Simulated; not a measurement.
# Pd3Ti3Ge3In2Se4, a composed functional: a self-consistent calculation at fixed positions

Program: an electronic-structure code (development build), plane waves with its own PAW datasets. The cell is a stack of two films. It was generated, and needn't be a real material.

## Input

Lengths are in Å, energies in eV and positions fractional. Keys for the starting density, mixing and convergence are left out.

```yaml
crystal:
  lattice:
    - [6.760028, -0.007419, 0.004256]
    - [-3.167817, -5.731009, -0.003634]
    - [0.006218, 0.00282, 9.852423]
  atoms:
    - { symbol: Pd, position: [0.465232, 0.092454, 0.099235] }
    - { symbol: Pd, position: [0.206357, 0.551358, 0.100741] }
    - { symbol: Pd, position: [0.738565, 0.859532, 0.093193] }
    - { symbol: Ti, position: [0.444739, 0.400756, 0.285534] }
    - { symbol: Ti, position: [0.901656, 0.245001, 0.278418] }
    - { symbol: Ti, position: [0.124509, 0.863714, 0.282923] }
    - { symbol: Ge, position: [0.11189, 0.122549, 0.074104] }
    - { symbol: Ge, position: [0.813886, 0.504977, 0.117028] }
    - { symbol: Ge, position: [0.488011, 0.860181, 0.293476] }
    - { symbol: In, position: [0.488792, 0.093631, 0.848202] }
    - { symbol: In, position: [0.792622, 0.241594, 0.575713] }
    - { symbol: Se, position: [0.140417, 0.628887, 0.460532] }
    - { symbol: Se, position: [0.173822, 0.724374, 0.905433] }
    - { symbol: Se, position: [0.829996, 0.065027, 0.751001] }
    - { symbol: Se, position: [0.473411, 0.312585, 0.647371] }
kpoints:
  mp_grid: { grid: [3, 3, 2], shift: [0.0, 0.5, 0.0] }
magnetization:
  spin_polarized: false
scf:
  occupations: { method: fermi_dirac }
hamiltonian:
  pseudopotentials: { kind: paw }
  xc: { exchange: r2scan, correlation: pbe }
basis:
  ecutwfc: 500
```

## Result

- Free energy: -74508.3771 eV per cell, -4967.2251 eV per atom (its zero depends on the PAW datasets)
- Energy extrapolated to zero smearing: -74508.2208 eV per cell
- Valence electrons: 222
- k-points at the start of the run: 10
- Spin: not polarised

Electrons near each atom are the smooth valence density's integral over a sphere (radii in Å: Pd 1.40, Ti 1.40, Ge 1.40, In 1.40, Se 1.40). The spheres may overlap, only waves up to 11 Å⁻¹ are summed, and the values aren't ionic charges.

| Atom | Electrons |
|---|---|
| Pd 1 | 17.58 |
| Pd 2 | 17.52 |
| Pd 3 | 17.35 |
| Ti 4 | 10.44 |
| Ti 5 | 10.66 |
| Ti 6 | 10.87 |
| Ge 7 | 13.14 |
| Ge 8 | 13.02 |
| Ge 9 | 13.14 |
| In 10 | 11.68 |
| In 11 | 11.79 |
| Se 12 | 15.13 |
| Se 13 | 15.22 |
| Se 14 | 15.32 |
| Se 15 | 15.10 |

Long-wave Fourier components of the smooth valence density, as its integral over the cell times exp(-iG·r), in electrons:

| h k l | d, Å | Re | Im |
|---|---|---|---|
| 0 0 1 | 9.852 | 38.6 | -42.7 |
| 1 0 0 | 5.920 | -4.01 | -8.94 |
| 0 1 0 | 5.734 | 16.6 | -9.88 |
| 1 -1 0 | 5.726 | -43.3 | 2.03 |
| 1 0 1 | 5.076 | -12.6 | -11.4 |
| 1 0 -1 | 5.072 | 14.7 | -2.29 |
| 0 1 -1 | 4.957 | -2.93 | 3.34 |
| 0 1 1 | 4.955 | 40.5 | 24.0 |
| 1 -1 1 | 4.954 | 10.4 | -2.83 |
| 1 -1 -1 | 4.948 | -1.33 | -2.56 |
| 0 0 2 | 4.926 | -11.3 | -39.5 |
| 1 0 2 | 3.788 | 41.2 | -10.6 |
| 1 0 -2 | 3.785 | -7.07 | -21.7 |
| 0 1 -2 | 3.738 | 11.2 | 8.25 |

This state isn't known to be the ground state.
